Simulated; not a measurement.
# N3Y3B, PBE: a self-consistent calculation at fixed positions

Program: an electronic-structure code (development build), plane waves with its own PAW datasets. The cell is a known structure type with other elements put in, then strained and with its atoms displaced. It was generated, and needn't be a real material.

## Input

Lengths are in Å, energies in eV and positions fractional. Keys for the starting density, mixing and convergence are left out.

```yaml
crystal:
  lattice:
    - [3.586935, -0.006764, 0.021263]
    - [-0.006764, 3.628712, -0.000509]
    - [0.049204, -0.001179, 8.060921]
  atoms:
    - { symbol: "N", position: [0.978221, 0.004924, 0.332541] }
    - { symbol: "N", position: [0.983747, 0.971822, 0.659882] }
    - { symbol: "Y", position: [0.503945, 0.493189, 0.282009] }
    - { symbol: "Y", position: [0.501852, 0.485831, 0.716292] }
    - { symbol: "N", position: [0.495931, 0.496051, 0.990695] }
    - { symbol: "Y", position: [0.991944, 0.990228, 0.002309] }
    - { symbol: B, position: [0.998515, 0.027042, 0.50299] }
kpoints:
  mp_grid: { grid: [5, 5, 3], shift: [0.5, 0.5, 0.0] }
magnetization:
  spin_polarized: false
scf:
  occupations: { method: cold, width: 0.0158 }
  lower_state_search: "off"
hamiltonian:
  pseudopotentials: { kind: paw }
  xc: pbe
basis:
  ecutwfc: 420
```

## Result

- Free energy: -12862.0123 eV per cell, -1837.4303 eV per atom (its zero depends on the PAW datasets)
- Energy extrapolated to zero smearing: -12862.0123 eV per cell
- Valence electrons: 51
- k-points at the start of the run: 38
- Spin: not polarised

Electrons near each atom are the smooth valence density's integral over a sphere (radii in Å: N 1.02, Y 1.40, B 1.15). The spheres may overlap, only waves up to 11 Å⁻¹ are summed, and the values aren't ionic charges.

| Atom | Electrons |
|---|---|
| N 1 | 5.06 |
| N 2 | 5.17 |
| Y 3 | 9.00 |
| Y 4 | 9.05 |
| N 5 | 4.80 |
| Y 6 | 8.97 |
| B 7 | 4.55 |

Long-wave Fourier components of the smooth valence density, as its integral over the cell times exp(-iG·r), in electrons:

| h k l | d, Å | Re | Im |
|---|---|---|---|
| 0 0 1 | 8.060 | 2.98 | 0.04 |
| 0 0 2 | 4.030 | -3.68 | -0.12 |
| 0 1 0 | 3.629 | -0.95 | -0.30 |
| 1 0 0 | 3.587 | -0.91 | 1.40 |
| 0 1 -1 | 3.309 | -0.41 | 0.81 |
| 0 1 1 | 3.308 | -1.17 | 0.03 |
| 1 0 1 | 3.292 | -0.63 | -0.64 |
| 1 0 -1 | 3.262 | -1.05 | 0.04 |
| 0 1 -2 | 2.697 | 7.59 | 0.94 |
| 0 1 2 | 2.696 | 8.63 | -0.21 |
| 1 0 2 | 2.696 | 8.06 | -1.00 |
| 0 0 3 | 2.687 | 18.2 | 0.98 |
| 1 0 -2 | 2.663 | 8.08 | 0.26 |
| 1 -1 0 | 2.556 | 22.8 | -0.34 |

This state isn't known to be the ground state.
